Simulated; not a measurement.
# Ca6Cu2Ge7, RPBE: a self-consistent calculation at fixed positions

Program: an electronic-structure code (development build), plane waves with its own PAW datasets. The cell is a known structure type with other elements put in, then strained and with its atoms displaced. It was generated, and needn't be a real material.

## Input

Lengths are in Å, energies in eV and positions fractional. Keys for the starting density, mixing and convergence are left out.

```yaml
crystal:
  lattice:
    - [-0.013766, 4.461222, 0.048436]
    - [6.595566, -2.252112, 0.003712]
    - [0.745374, -0.133616, -11.361262]
  atoms:
    - { symbol: Ca, position: [0.631176, 0.273962, 0.996388] }
    - { symbol: Ca, position: [0.363026, 0.720014, 0.993287] }
    - { symbol: Ca, position: [0.468446, 0.9355, 0.707816] }
    - { symbol: Ca, position: [0.554528, 0.070437, 0.290776] }
    - { symbol: Ca, position: [0.194904, 0.419709, 0.696613] }
    - { symbol: Ca, position: [0.790251, 0.603148, 0.284991] }
    - { symbol: Cu, position: [0.840969, 0.663433, 0.603892] }
    - { symbol: Cu, position: [0.164083, 0.329073, 0.382907] }
    - { symbol: Ge, position: [0.841059, 0.643074, 0.826257] }
    - { symbol: Ge, position: [0.170964, 0.372616, 0.176943] }
    - { symbol: Ge, position: [0.027579, 0.011452, 0.886519] }
    - { symbol: Ge, position: [0.998422, 0.988686, 0.110809] }
    - { symbol: Ge, position: [0.66394, 0.30694, 0.523851] }
    - { symbol: Ge, position: [0.343412, 0.692428, 0.473546] }
    - { symbol: Ge, position: [0.018305, 0.990766, 0.496174] }
kpoints:
  mp_grid: { grid: [4, 3, 2], shift: [0.0, 0.0, 0.0] }
magnetization:
  spin_polarized: false
scf:
  occupations: { method: fermi_dirac, width: 0.0138 }
  lower_state_search: "off"
hamiltonian:
  pseudopotentials: { kind: paw }
  xc: rpbe
basis:
  ecutwfc: 420
```

## Result

- Free energy: -54299.9709 eV per cell, -3619.9981 eV per atom (its zero depends on the PAW datasets)
- Energy extrapolated to zero smearing: -54299.9693 eV per cell
- Valence electrons: 196
- k-points at the start of the run: 14
- Spin: not polarised

Electrons near each atom are the smooth valence density's integral over a sphere (radii in Å: Ca 1.40, Cu 1.40, Ge 1.40). The spheres may overlap, only waves up to 11 Å⁻¹ are summed, and the values aren't ionic charges.

| Atom | Electrons |
|---|---|
| Ca 1 | 8.50 |
| Ca 2 | 8.52 |
| Ca 3 | 8.53 |
| Ca 4 | 8.53 |
| Ca 5 | 8.52 |
| Ca 6 | 8.48 |
| Cu 7 | 18.67 |
| Cu 8 | 18.63 |
| Ge 9 | 13.05 |
| Ge 10 | 13.05 |
| Ge 11 | 13.01 |
| Ge 12 | 12.96 |
| Ge 13 | 12.83 |
| Ge 14 | 12.84 |
| Ge 15 | 12.82 |

Long-wave Fourier components of the smooth valence density, as its integral over the cell times exp(-iG·r), in electrons:

| h k l | d, Å | Re | Im |
|---|---|---|---|
| 0 0 1 | 11.362 | -27.1 | -1.39 |
| 0 1 0 | 6.576 | -6.97 | 1.82 |
| 0 1 1 | 5.849 | -11.2 | 0.14 |
| 0 0 2 | 5.681 | 19.9 | 1.20 |
| 0 1 -1 | 5.547 | 47.6 | -0.94 |
| 0 1 2 | 4.435 | 17.7 | 4.24 |
| 1 -1 0 | 4.230 | 23.8 | -2.78 |
| 1 0 0 | 4.218 | 31.8 | -2.58 |
| 0 1 -2 | 4.175 | 1.88 | -0.89 |
| 1 -1 -1 | 4.019 | -20.9 | 3.09 |
| 1 0 -1 | 3.956 | 22.8 | -0.92 |
| 1 0 1 | 3.952 | -17.4 | -0.39 |
| 1 -1 1 | 3.913 | 29.9 | -2.58 |
| 0 0 3 | 3.787 | -15.2 | 4.18 |

This state isn't known to be the ground state.
